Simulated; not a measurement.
# Ni6MnO8, PBE: a self-consistent calculation at fixed positions

Program: an electronic-structure code (development build), plane waves with its own PAW datasets. The cell matches entry 9013975 of the Crystallography Open Database, at 1.002 times its volume per atom.

## Input

Lengths are in Å, energies in eV and positions fractional. Keys for the starting density, mixing and convergence are left out.

```yaml
crystal:
  lattice:
    - [0.0, 4.1632305, 4.1632305]
    - [4.1632305, 0.0, 4.1632305]
    - [4.1632305, 4.1632305, 0.0]
  atoms:
    - { symbol: Ni, position: [0.5, 0.0, 0.0], spin: 2.0 }
    - { symbol: Ni, position: [0.5, 0.0, 0.5], spin: -2.0 }
    - { symbol: Ni, position: [0.0, 0.5, 0.5], spin: 2.0 }
    - { symbol: Ni, position: [0.0, 0.5, 0.0], spin: -2.0 }
    - { symbol: Ni, position: [0.5, 0.5, 0.0], spin: 2.0 }
    - { symbol: Ni, position: [0.0, 0.0, 0.5], spin: -2.0 }
    - { symbol: Mn, position: [0.0, 0.0, 0.0], spin: 4.5 }
    - { symbol: O, position: [0.25, 0.25, 0.25] }
    - { symbol: O, position: [0.75, 0.75, 0.75] }
    - { symbol: O, position: [0.769, 0.231, 0.231] }
    - { symbol: O, position: [0.231, 0.769, 0.231] }
    - { symbol: O, position: [0.231, 0.769, 0.769] }
    - { symbol: O, position: [0.769, 0.231, 0.769] }
    - { symbol: O, position: [0.231, 0.231, 0.769] }
    - { symbol: O, position: [0.769, 0.769, 0.231] }
kpoints:
  mp_grid: { grid: [4, 4, 4], shift: [0.0, 0.0, 0.0] }
magnetization:
  spin_polarized: true
scf:
  occupations: { method: fermi_dirac }
hamiltonian:
  pseudopotentials: { kind: paw }
  xc: pbe
basis:
  ecutwfc: 420
```

## Result

- Free energy: -43469.8160 eV per cell, -2897.9877 eV per atom (its zero depends on the PAW datasets)
- Energy extrapolated to zero smearing: -43469.8090 eV per cell
- Valence electrons: 171
- k-points at the start of the run: 36 (the crystal's symmetry wasn't imposed)
- Spin: collinear
- Total spin moment of the cell: about 3.0 μB

Electrons near each atom are the smooth valence density's integral over a sphere (radii in Å: Ni 1.38, Mn 1.40, O 0.95). The spheres may overlap, only waves up to 11 Å⁻¹ are summed, and the values aren't ionic charges. The spin moments are the program's own, from other spheres that don't overlap.

| Atom | Electrons | Spin moment, μB |
|---|---|---|
| Ni 1 | 17.70 | 1.39 |
| Ni 2 | 17.70 | -1.35 |
| Ni 3 | 17.70 | -1.35 |
| Ni 4 | 17.70 | 1.39 |
| Ni 5 | 17.70 | -1.35 |
| Ni 6 | 17.70 | 1.39 |
| Mn 7 | 15.80 | 2.46 |
| O 8 | 5.69 | 0.01 |
| O 9 | 5.69 | 0.01 |
| O 10 | 5.68 | 0.01 |
| O 11 | 5.68 | 0.01 |
| O 12 | 5.68 | 0.01 |
| O 13 | 5.68 | 0.01 |
| O 14 | 5.68 | 0.01 |
| O 15 | 5.68 | 0.01 |

Long-wave Fourier components of the smooth valence density, as its integral over the cell times exp(-iG·r), in electrons:

| h k l | d, Å | Re | Im |
|---|---|---|---|
| 0 0 1 | 4.807 | 16.3 | 0.00 |
| 0 1 0 | 4.807 | 16.3 | 0.00 |
| 1 0 0 | 4.807 | 16.3 | 0.00 |
| 1 1 1 | 4.807 | 16.3 | 0.00 |
| 0 1 1 | 4.163 | -18.1 | 0.00 |
| 1 0 1 | 4.163 | -18.1 | 0.00 |
| 1 1 0 | 4.163 | -18.1 | 0.00 |
| 0 1 -1 | 2.944 | -16.1 | 0.00 |
| 1 0 -1 | 2.944 | -16.1 | 0.00 |
| 1 1 2 | 2.944 | -16.1 | 0.00 |
| 1 2 1 | 2.944 | -16.1 | 0.00 |
| 1 -1 0 | 2.944 | -16.1 | 0.00 |
| 2 1 1 | 2.944 | -16.1 | 0.00 |
| 0 1 2 | 2.510 | 8.22 | 0.00 |

This state isn't known to be the ground state.
